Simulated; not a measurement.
# Si2Ru2Cd, LDA: a self-consistent calculation at fixed positions

Program: an electronic-structure code (development build), plane waves with its own PAW datasets. The cell is a known structure type with other elements put in, then strained and with its atoms displaced. It was generated, and needn't be a real material.

## Input

Lengths are in Å, energies in eV and positions fractional. Keys for the starting density, mixing and convergence are left out.

```yaml
crystal:
  lattice:
    - [-0.025637, 4.148005, 0.00511]
    - [4.139316, -0.025637, 0.020518]
    - [2.033164, 2.055287, -4.699601]
  atoms:
    - { symbol: Si, position: [0.381877, 0.373443, 0.251381] }
    - { symbol: Si, position: [0.618815, 0.641383, 0.768998] }
    - { symbol: Ru, position: [0.751496, 0.262165, 0.528] }
    - { symbol: Ru, position: [0.259886, 0.767811, 0.481718] }
    - { symbol: Cd, position: [0.013706, 0.984846, 0.003282] }
kpoints:
  mp_grid: { grid: [5, 5, 4], shift: [0.0, 0.5, 0.0] }
magnetization:
  spin_polarized: false
scf:
  occupations: { method: fermi_dirac }
  lower_state_search: "off"
hamiltonian:
  pseudopotentials: { kind: paw }
  xc: lda
basis:
  ecutwfc: 420
```

## Result

- Free energy: -20853.0067 eV per cell, -4170.6013 eV per atom (its zero depends on the PAW datasets)
- Energy extrapolated to zero smearing: -20852.9806 eV per cell
- Valence electrons: 60
- k-points at the start of the run: 51
- Spin: not polarised

Electrons near each atom are the smooth valence density's integral over a sphere (radii in Å: Si 1.40, Ru 1.40, Cd 1.40). The spheres may overlap, only waves up to 11 Å⁻¹ are summed, and the values aren't ionic charges.

| Atom | Electrons |
|---|---|
| Si 1 | 3.99 |
| Si 2 | 3.91 |
| Ru 3 | 15.38 |
| Ru 4 | 15.39 |
| Cd 5 | 18.68 |

Long-wave Fourier components of the smooth valence density, as its integral over the cell times exp(-iG·r), in electrons:

| h k l | d, Å | Re | Im |
|---|---|---|---|
| 0 0 1 | 4.712 | -8.59 | 0.41 |
| 0 1 0 | 3.804 | 13.3 | 1.53 |
| 1 0 0 | 3.800 | 12.0 | -1.29 |
| 1 0 1 | 3.793 | 9.88 | -1.28 |
| 0 1 1 | 3.776 | 15.4 | 1.08 |
| 1 -1 0 | 2.948 | -3.88 | -3.43 |
| 1 1 1 | 2.912 | -3.32 | 2.63 |
| 0 1 -1 | 2.514 | 9.85 | 1.54 |
| 1 0 -1 | 2.507 | 15.1 | -0.74 |
| 1 -1 1 | 2.505 | 27.2 | -1.91 |
| 1 0 2 | 2.501 | 16.5 | -1.98 |
| 1 -1 -1 | 2.493 | 27.2 | -0.45 |
| 0 1 2 | 2.490 | 8.04 | 1.19 |
| 1 1 0 | 2.487 | 27.2 | -1.94 |

This state isn't known to be the ground state.
